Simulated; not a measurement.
# K2NaF6Mo, PBE0: a self-consistent calculation at fixed positions

Program: an electronic-structure code (development build), plane waves with its own PAW datasets. The cell matches entry 1527543 of the Crystallography Open Database, at 0.992 times its volume per atom.

## Input

Lengths are in Å, energies in eV and positions fractional. Keys for the starting density, mixing and convergence are left out.

```yaml
crystal:
  lattice:
    - [0.0, 4.239214, 4.239214]
    - [4.239214, 0.0, 4.239214]
    - [4.239214, 4.239214, 0.0]
  atoms:
    - { symbol: K, position: [0.25, 0.25, 0.25] }
    - { symbol: K, position: [0.75, 0.75, 0.75] }
    - { symbol: Na, position: [0.5, 0.5, 0.5] }
    - { symbol: F, position: [0.76, 0.24, 0.24] }
    - { symbol: F, position: [0.24, 0.76, 0.24] }
    - { symbol: F, position: [0.24, 0.76, 0.76] }
    - { symbol: F, position: [0.76, 0.24, 0.76] }
    - { symbol: F, position: [0.24, 0.24, 0.76] }
    - { symbol: F, position: [0.76, 0.76, 0.24] }
    - { symbol: Mo, position: [0.0, 0.0, 0.0] }
kpoints:
  mp_grid: { grid: [2, 2, 2], shift: [0, 0, 0] }
magnetization:
  spin_polarized: false
scf:
  occupations: { method: cold, width: 0.0203 }
hamiltonian:
  pseudopotentials: { kind: paw }
  xc: pbe0
basis:
  ecutwfc: 420
```

## Result

The hybrid ran on the mesh above. Its free energy and density were then corrected to a 4×4×4 mesh, by adding the change that a PBE run showed between the two meshes.

- Free energy: -14378.7802 eV per cell, -1437.8780 eV per atom (its zero depends on the PAW datasets)
- Valence electrons: 83
- k-points at the start of the run: 3
- Spin: not polarised

Electrons near each atom are the smooth valence density's integral over a sphere (radii in Å: K 1.40, Na 1.40, F 0.96, Mo 1.40). The spheres may overlap, only waves up to 11 Å⁻¹ are summed, and the values aren't ionic charges.

| Atom | Electrons |
|---|---|
| K 1 | 7.79 |
| K 2 | 7.79 |
| Na 3 | 8.58 |
| F 4 | 6.76 |
| F 5 | 6.76 |
| F 6 | 6.76 |
| F 7 | 6.76 |
| F 8 | 6.76 |
| F 9 | 6.76 |
| Mo 10 | 12.88 |

Long-wave Fourier components of the smooth valence density, as its integral over the cell times exp(-iG·r), in electrons:

| h k l | d, Å | Re | Im |
|---|---|---|---|
| 0 0 1 | 4.895 | 5.36 | 0.00 |
| 0 1 0 | 4.895 | 5.36 | 0.00 |
| 1 0 0 | 4.895 | 5.36 | 0.00 |
| 1 1 1 | 4.895 | 5.36 | 0.00 |
| 0 1 1 | 4.239 | 17.3 | 0.00 |
| 1 0 1 | 4.239 | 17.3 | 0.00 |
| 1 1 0 | 4.239 | 17.3 | 0.00 |
| 0 1 -1 | 2.998 | 13.5 | 0.00 |
| 1 0 -1 | 2.998 | 13.5 | 0.00 |
| 1 1 2 | 2.998 | 13.5 | 0.00 |
| 1 2 1 | 2.998 | 13.5 | 0.00 |
| 1 -1 0 | 2.998 | 13.5 | 0.00 |
| 2 1 1 | 2.998 | 13.5 | 0.00 |
| 0 1 2 | 2.556 | -0.43 | 0.00 |

This state isn't known to be the ground state.
